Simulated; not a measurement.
# Lu2C6N2H4, a composed functional: a self-consistent calculation at fixed positions

Program: an electronic-structure code (development build), plane waves with its own PAW datasets. The cell is a known structure type with other elements put in, then strained and with its atoms displaced. It was generated, and needn't be a real material.

## Input

Lengths are in Å, energies in eV and positions fractional. Keys for the starting density, mixing and convergence are left out.

```yaml
crystal:
  lattice:
    - [3.862275, 0.022118, 0.01921]
    - [-0.355603, 6.751019, -0.032403]
    - [-1.178933, -2.933847, 6.43083]
  atoms:
    - { symbol: Lu, position: [0.831381, 0.290979, 0.681976] }
    - { symbol: Lu, position: [0.165331, 0.709729, 0.315604] }
    - { symbol: C, position: [0.95979, 0.451894, 0.545776] }
    - { symbol: C, position: [0.04116, 0.547646, 0.456803] }
    - { symbol: "N", position: [0.628735, 0.085826, 0.897703] }
    - { symbol: "N", position: [0.376002, 0.920981, 0.114719] }
    - { symbol: C, position: [0.610411, 0.877074, 0.848938] }
    - { symbol: C, position: [0.385989, 0.113362, 0.150335] }
    - { symbol: H, position: [0.686723, 0.787473, 0.717101] }
    - { symbol: H, position: [0.314212, 0.198631, 0.267002] }
    - { symbol: C, position: [0.485602, 0.810166, 0.960676] }
    - { symbol: C, position: [0.502215, 0.190455, 0.038445] }
    - { symbol: H, position: [0.489313, 0.662628, 0.925284] }
    - { symbol: H, position: [0.505991, 0.345301, 0.064513] }
kpoints:
  mp_grid: { grid: [5, 3, 3], shift: [0.0, 0.5, 0.0] }
magnetization:
  spin_polarized: false
scf:
  occupations: { method: fermi_dirac, width: 0.0223 }
  lower_state_search: "off"
hamiltonian:
  pseudopotentials: { kind: paw }
  xc: { exchange: { pbe: 0.19, slater: 0.81 }, correlation: lda }
basis:
  ecutwfc: 420
```

## Result

- Free energy: -31383.4332 eV per cell, -2241.6738 eV per atom (its zero depends on the PAW datasets)
- Energy extrapolated to zero smearing: -31383.4275 eV per cell
- Valence electrons: 88
- k-points at the start of the run: 23
- Spin: not polarised

Electrons near each atom are the smooth valence density's integral over a sphere (radii in Å: Lu 1.40, C 1.06, N 1.02, H 0.66). The spheres may overlap, only waves up to 11 Å⁻¹ are summed, and the values aren't ionic charges.

| Atom | Electrons |
|---|---|
| Lu 1 | 23.31 |
| Lu 2 | 23.26 |
| C 3 | 4.88 |
| C 4 | 4.83 |
| N 5 | 5.93 |
| N 6 | 6.01 |
| C 7 | 5.49 |
| C 8 | 5.81 |
| H 9 | 1.00 |
| H 10 | 1.17 |
| C 11 | 5.86 |
| C 12 | 5.86 |
| H 13 | 1.12 |
| H 14 | 1.03 |

Long-wave Fourier components of the smooth valence density, as its integral over the cell times exp(-iG·r), in electrons:

| h k l | d, Å | Re | Im |
|---|---|---|---|
| 0 0 1 | 6.423 | -6.03 | -0.29 |
| 0 1 0 | 6.134 | -3.02 | 0.04 |
| 0 1 -1 | 5.813 | -13.3 | 0.63 |
| 1 0 0 | 3.781 | 7.53 | -0.04 |
| 0 1 1 | 3.726 | 48.6 | -0.46 |
| 1 0 -1 | 3.584 | 11.8 | -0.23 |
| 0 1 -2 | 3.512 | 33.2 | -0.72 |
| 1 -1 0 | 3.415 | -49.2 | -0.57 |
| 0 2 -1 | 3.369 | 26.1 | -0.01 |
| 1 1 -1 | 3.263 | -32.4 | -0.26 |
| 0 0 2 | 3.212 | -15.7 | -0.59 |
| 1 -1 1 | 3.084 | -4.52 | 0.18 |
| 0 2 0 | 3.067 | -27.8 | -0.06 |
| 1 1 0 | 3.053 | 11.9 | -0.08 |

This state isn't known to be the ground state.
